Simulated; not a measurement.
# Eu2Cl2As4H4, RPBE: a self-consistent calculation at fixed positions

Program: an electronic-structure code (development build), plane waves with its own PAW datasets. The cell is a known structure type with other elements put in, at an estimated volume. It was generated, and needn't be a real material.

## Input

Lengths are in Å, energies in eV and positions fractional. Keys for the starting density, mixing and convergence are left out.

```yaml
crystal:
  lattice:
    - [6.798219, 0.0, 0.0]
    - [0.0, 4.17359, 0.0]
    - [-2.790271, 0.0, 6.885387]
  atoms:
    - { symbol: Eu, position: [0.30639, 0.25, 0.12951] }
    - { symbol: Eu, position: [0.69361, 0.75, 0.87049] }
    - { symbol: Cl, position: [0.246, 0.75, 0.4378] }
    - { symbol: Cl, position: [0.754, 0.25, 0.5622] }
    - { symbol: As, position: [0.097, 0.75, 0.9173] }
    - { symbol: As, position: [0.903, 0.25, 0.0827] }
    - { symbol: As, position: [0.568, 0.75, 0.1625] }
    - { symbol: As, position: [0.432, 0.25, 0.8375] }
    - { symbol: H, position: [0.067042, 0.75, 0.765217] }
    - { symbol: H, position: [0.932958, 0.25, 0.234783] }
    - { symbol: H, position: [0.684051, 0.75, 0.307563] }
    - { symbol: H, position: [0.315949, 0.25, 0.692437] }
kpoints:
  mp_grid: { grid: [3, 4, 3], shift: [0.0, 0.0, 0.0] }
magnetization:
  spin_polarized: false
scf:
  occupations: { method: fermi_dirac }
  lower_state_search: "off"
hamiltonian:
  pseudopotentials: { kind: paw }
  xc: rpbe
basis:
  ecutwfc: 420
```

## Result

- Free energy: -39205.3847 eV per cell, -3267.1154 eV per atom (its zero depends on the PAW datasets)
- Energy extrapolated to zero smearing: -39204.7507 eV per cell
- Valence electrons: 112
- k-points at the start of the run: 15
- Spin: not polarised

Electrons near each atom are the smooth valence density's integral over a sphere (radii in Å: Eu 1.40, Cl 1.28, As 1.40, H 0.66). The spheres may overlap, only waves up to 11 Å⁻¹ are summed, and the values aren't ionic charges.

| Atom | Electrons |
|---|---|
| Eu 1 | 15.14 |
| Eu 2 | 15.14 |
| Cl 3 | 6.18 |
| Cl 4 | 6.18 |
| As 5 | 14.87 |
| As 6 | 14.87 |
| As 7 | 14.89 |
| As 8 | 14.89 |
| H 9 | 1.36 |
| H 10 | 1.36 |
| H 11 | 1.37 |
| H 12 | 1.37 |

Long-wave Fourier components of the smooth valence density, as its integral over the cell times exp(-iG·r), in electrons:

| h k l | d, Å | Re | Im |
|---|---|---|---|
| 0 0 1 | 6.885 | 46.7 | 0.00 |
| 1 0 0 | 6.301 | -11.3 | 0.00 |
| 1 0 -1 | 5.875 | 4.19 | 0.00 |
| 1 0 1 | 3.965 | -2.98 | 0.00 |
| 1 0 -2 | 3.653 | 14.5 | 0.00 |
| 0 1 1 | 3.569 | -4.64 | 0.00 |
| 0 1 -1 | 3.569 | 4.64 | 0.00 |
| 1 1 0 | 3.479 | -9.13 | 0.00 |
| 1 -1 0 | 3.479 | 9.13 | 0.00 |
| 0 0 2 | 3.443 | 4.01 | 0.00 |
| 1 1 -1 | 3.402 | 7.39 | 0.00 |
| 1 -1 -1 | 3.402 | -7.39 | 0.00 |
| 2 0 -1 | 3.386 | 4.69 | 0.00 |
| 2 0 0 | 3.150 | -1.99 | 0.00 |

This state isn't known to be the ground state.
